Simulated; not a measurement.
# Te4Pr2Se2, PBE +U: a self-consistent calculation at fixed positions

Program: an electronic-structure code (development build), plane waves with its own PAW datasets. The cell matches entry 1537057 of the Crystallography Open Database, at 1.050 times its volume per atom.

## Input

Lengths are in Å, energies in eV and positions fractional. Keys for the starting density, mixing and convergence are left out.

```yaml
crystal:
  lattice:
    - [2.16532113, 12.73479172, 0.0]
    - [2.16532113, -12.73479172, 0.0]
    - [0.0, 0.0, -4.32962592]
  atoms:
    - { symbol: Te, position: [0.57264, 0.42736, 0.75] }
    - { symbol: Te, position: [0.42736, 0.57264, 0.25] }
    - { symbol: Te, position: [0.92749, 0.07251, 0.75] }
    - { symbol: Te, position: [0.07251, 0.92749, 0.25] }
    - { symbol: Pr, position: [0.1772, 0.8228, 0.75], spin: 2, spin_axis: [0.0, 0.0, -1.0] }
    - { symbol: Pr, position: [0.8228, 0.1772, 0.25], spin: 2, spin_axis: [0.0, 0.0, -1.0] }
    - { symbol: Se, position: [0.29636, 0.70364, 0.75] }
    - { symbol: Se, position: [0.70364, 0.29636, 0.25] }
kpoints:
  mp_grid: { grid: [4, 4, 4], shift: [0.0, 0.0, 0.0] }
magnetization:
  noncollinear: true
  spin_orbit: false
scf:
  occupations: { method: fermi_dirac }
hamiltonian:
  pseudopotentials: { kind: paw }
  xc: pbe
  hubbard:
    projectors: all-electron-ortho-atomic
    sites: [{ species: Pr, l: f, u_eff: 7.17 }]
basis:
  ecutwfc: 420
```

## Result

- Free energy: -52734.3769 eV per cell, -6591.7971 eV per atom (its zero depends on the PAW datasets)
- Energy extrapolated to zero smearing: -52734.3720 eV per cell
- Valence electrons: 122
- k-points at the start of the run: 21
- Spin: spinor wavefunctions
- Total spin moment of the cell: about (0.0, 0.0, -4.0) μB

Electrons near each atom are the smooth valence density's integral over a sphere (radii in Å: Te 1.40, Pr 1.40, Se 1.40). The spheres may overlap, only waves up to 11 Å⁻¹ are summed, and the values aren't ionic charges. The spin moments are the program's own, under a smooth weight round each atom that overlaps its neighbours', so an atom can show some of a neighbour's spin and they needn't add up to the total.

| Atom | Electrons | Spin moment (x, y, z), μB |
|---|---|---|
| Te 1 | 14.05 | 0.00, 0.00, 0.01 |
| Te 2 | 14.05 | 0.00, 0.00, 0.01 |
| Te 3 | 14.04 | 0.00, 0.00, 0.01 |
| Te 4 | 14.04 | 0.00, 0.00, 0.01 |
| Pr 5 | 10.25 | 0.00, 0.00, -1.86 |
| Pr 6 | 10.25 | 0.00, 0.00, -1.86 |
| Se 7 | 15.07 | 0.00, 0.00, 0.01 |
| Se 8 | 15.07 | 0.00, 0.00, 0.01 |

Eigenvalues of the Hubbard occupation matrices (spin and orbital together):

- Pr 5 4f: 0.00 0.00 0.00 0.00 0.00 0.00 0.01 0.01 0.01 0.01 0.01 0.01 1.00 1.00
- Pr 6 4f: 0.00 0.00 0.00 0.00 0.00 0.00 0.01 0.01 0.01 0.01 0.01 0.01 1.00 1.00

Long-wave Fourier components of the smooth valence density, as its integral over the cell times exp(-iG·r), in electrons:

| h k l | d, Å | Re | Im |
|---|---|---|---|
| 1 -1 0 | 12.735 | -3.24 | 0.00 |
| 2 -2 0 | 6.367 | -7.70 | 0.00 |
| 0 1 0 | 4.269 | -0.39 | 0.00 |
| 1 0 0 | 4.269 | -0.39 | 0.00 |
| 3 -3 0 | 4.245 | -24.1 | 0.00 |
| 1 -1 1 | 4.099 | -1.79 | 0.00 |
| 1 -1 -1 | 4.099 | 1.79 | 0.00 |
| 1 -2 0 | 3.858 | 4.83 | 0.00 |
| 2 -1 0 | 3.858 | 4.83 | 0.00 |
| 2 -2 1 | 3.580 | 9.01 | 0.00 |
| 2 -2 -1 | 3.580 | -9.01 | 0.00 |
| 2 -3 0 | 3.299 | -13.6 | 0.00 |
| 3 -2 0 | 3.299 | -13.6 | 0.00 |
| 4 -4 0 | 3.184 | -59.8 | 0.00 |

This state isn't known to be the ground state. An open f shell has many self-consistent states, and a run often ends in a higher one.
